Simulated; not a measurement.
# Ca2Cr2O6, r2SCAN: a self-consistent calculation at fixed positions

Program: an electronic-structure code (development build), plane waves with its own PAW datasets. The cell is a known structure type with other elements put in, at an estimated volume. It was generated, and needn't be a real material. It carries a charge of +1 e.

## Input

Lengths are in Å, energies in eV and positions fractional. Keys for the starting density, mixing and convergence are left out.

```yaml
crystal:
  lattice:
    - [2.59390165, 2.62521242, 0.0]
    - [2.59390165, -2.62521242, 0.0]
    - [0.0, 0.0, -7.39130025]
  atoms:
    - { symbol: Ca, position: [0.5, 0.5, 0.0] }
    - { symbol: Ca, position: [0.5, 0.5, 0.5] }
    - { symbol: Cr, position: [0.0, 0.0, 0.25], spin: 3.0 }
    - { symbol: Cr, position: [0.0, 0.0, 0.75], spin: 3.0 }
    - { symbol: O, position: [0.0, 0.0, 0.0] }
    - { symbol: O, position: [0.0, 0.0, 0.5] }
    - { symbol: O, position: [0.5, 0.0, 0.25] }
    - { symbol: O, position: [0.5, 0.0, 0.75] }
    - { symbol: O, position: [0.0, 0.5, 0.25] }
    - { symbol: O, position: [0.0, 0.5, 0.75] }
kpoints:
  mp_grid: { grid: [5, 5, 3], shift: [0.5, 0.5, 0.5] }
magnetization:
  spin_polarized: true
scf:
  occupations: { method: fermi_dirac }
hamiltonian:
  pseudopotentials: { kind: paw }
  xc: r2scan
total_charge: 1
basis:
  ecutwfc: 500
```

## Result

- Free energy: -13842.5068 eV per cell, -1384.2507 eV per atom (its zero depends on the PAW datasets)
- Energy extrapolated to zero smearing: -13842.4232 eV per cell
- Valence electrons: 83
- k-points at the start of the run: 38 (the crystal's symmetry wasn't imposed)
- Spin: collinear
- Total spin moment of the cell: about 0.0 μB

Electrons near each atom are the smooth valence density's integral over a sphere (radii in Å: Ca 1.40, Cr 1.40, O 0.95). The spheres may overlap, only waves up to 11 Å⁻¹ are summed, and the values aren't ionic charges. The spin moments are the program's own, from other spheres that don't overlap.

| Atom | Electrons | Spin moment, μB |
|---|---|---|
| Ca 1 | 8.38 | 0.00 |
| Ca 2 | 8.38 | 0.00 |
| Cr 3 | 15.29 | 1.19 |
| Cr 4 | 15.29 | -1.19 |
| O 5 | 5.78 | 0.00 |
| O 6 | 5.78 | 0.00 |
| O 7 | 5.77 | -0.05 |
| O 8 | 5.77 | 0.05 |
| O 9 | 5.77 | -0.05 |
| O 10 | 5.77 | 0.05 |

Long-wave Fourier components of the smooth valence density, as the integral over the cell of the density times exp(-iG·r), in electrons:

| h k l | d, Å | Re | Im |
|---|---|---|---|
| 0 0 2 | 3.696 | -17.4 | 0.00 |
| 1 0 0 | 3.690 | 17.5 | 0.00 |
| 0 1 0 | 3.690 | 17.5 | 0.00 |
| 1 -1 0 | 2.625 | 18.4 | 0.00 |
| 1 0 2 | 2.611 | -18.3 | 0.00 |
| 1 0 -2 | 2.611 | -18.3 | 0.00 |
| 0 1 2 | 2.611 | -18.3 | 0.00 |
| 0 1 -2 | 2.611 | -18.3 | 0.00 |
| 1 1 0 | 2.594 | 18.2 | 0.00 |
| 1 -1 2 | 2.140 | 13.8 | 0.00 |
| 1 -1 -2 | 2.140 | 13.8 | 0.00 |
| 1 1 2 | 2.123 | 13.7 | 0.00 |
| 1 1 -2 | 2.123 | 13.7 | 0.00 |
| 0 0 4 | 1.848 | 34.3 | 0.00 |

This state isn't known to be the ground state.
